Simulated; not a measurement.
# Gd2Co2SiC, PBE: a self-consistent calculation at fixed positions

Program: an electronic-structure code (development build), plane waves with its own PAW datasets. The cell is a known structure type with other elements put in, then strained and with its atoms displaced. It was generated, and needn't be a real material.

## Input

Lengths are in Å, energies in eV and positions fractional. Keys for the starting density, mixing and convergence are left out.

```yaml
crystal:
  lattice:
    - [-2.022437, 2.970604, 4.246094]
    - [4.022735, 0.007139, -0.014779]
    - [2.033374, 3.046488, -4.293149]
  atoms:
    - { symbol: Gd, position: [0.298295, 0.818472, 0.66217] }
    - { symbol: Gd, position: [0.716268, 0.196221, 0.320311] }
    - { symbol: Co, position: [0.822367, 0.450355, 0.823377] }
    - { symbol: Co, position: [0.214791, 0.510395, 0.214744] }
    - { symbol: Si, position: [0.961037, 0.955094, 0.020809] }
    - { symbol: C, position: [0.511312, 0.543356, 0.51556] }
kpoints:
  mp_grid: { grid: [4, 5, 4], shift: [0.0, 0.0, 0.5] }
magnetization:
  spin_polarized: false
scf:
  occupations: { method: fermi_dirac }
  lower_state_search: "off"
hamiltonian:
  pseudopotentials: { kind: paw }
  xc: pbe
basis:
  ecutwfc: 420
```

## Result

- Free energy: -29791.8942 eV per cell, -4965.3157 eV per atom (its zero depends on the PAW datasets)
- Energy extrapolated to zero smearing: -29791.0741 eV per cell
- Valence electrons: 78
- k-points at the start of the run: 40
- Spin: not polarised

Electrons near each atom are the smooth valence density's integral over a sphere (radii in Å: Gd 1.40, Co 1.39, Si 1.40, C 1.06). The spheres may overlap, only waves up to 11 Å⁻¹ are summed, and the values aren't ionic charges.

| Atom | Electrons |
|---|---|
| Gd 1 | 15.91 |
| Gd 2 | 15.93 |
| Co 3 | 17.28 |
| Co 4 | 17.24 |
| Si 5 | 3.63 |
| C 6 | 3.86 |

Long-wave Fourier components of the smooth valence density, as its integral over the cell times exp(-iG·r), in electrons:

| h k l | d, Å | Re | Im |
|---|---|---|---|
| 0 0 1 | 4.952 | -4.39 | -1.98 |
| 1 0 0 | 4.879 | 1.81 | 0.04 |
| 1 0 -1 | 4.262 | 14.9 | 2.97 |
| 1 -1 -1 | 3.648 | -19.1 | 2.12 |
| 0 1 0 | 3.627 | -18.8 | -2.50 |
| 0 1 1 | 3.349 | -23.0 | -0.99 |
| 1 -1 0 | 3.339 | -31.8 | 3.70 |
| 1 0 1 | 3.008 | 4.90 | 4.56 |
| 1 -1 -2 | 2.653 | 11.0 | -0.36 |
| 0 1 -1 | 2.631 | 2.89 | -4.17 |
| 2 -1 -1 | 2.625 | 6.16 | 1.93 |
| 1 1 0 | 2.614 | 13.7 | -1.75 |
| 1 0 -2 | 2.585 | 23.5 | -1.70 |
| 2 0 -1 | 2.554 | 21.2 | -2.69 |

This state isn't known to be the ground state.
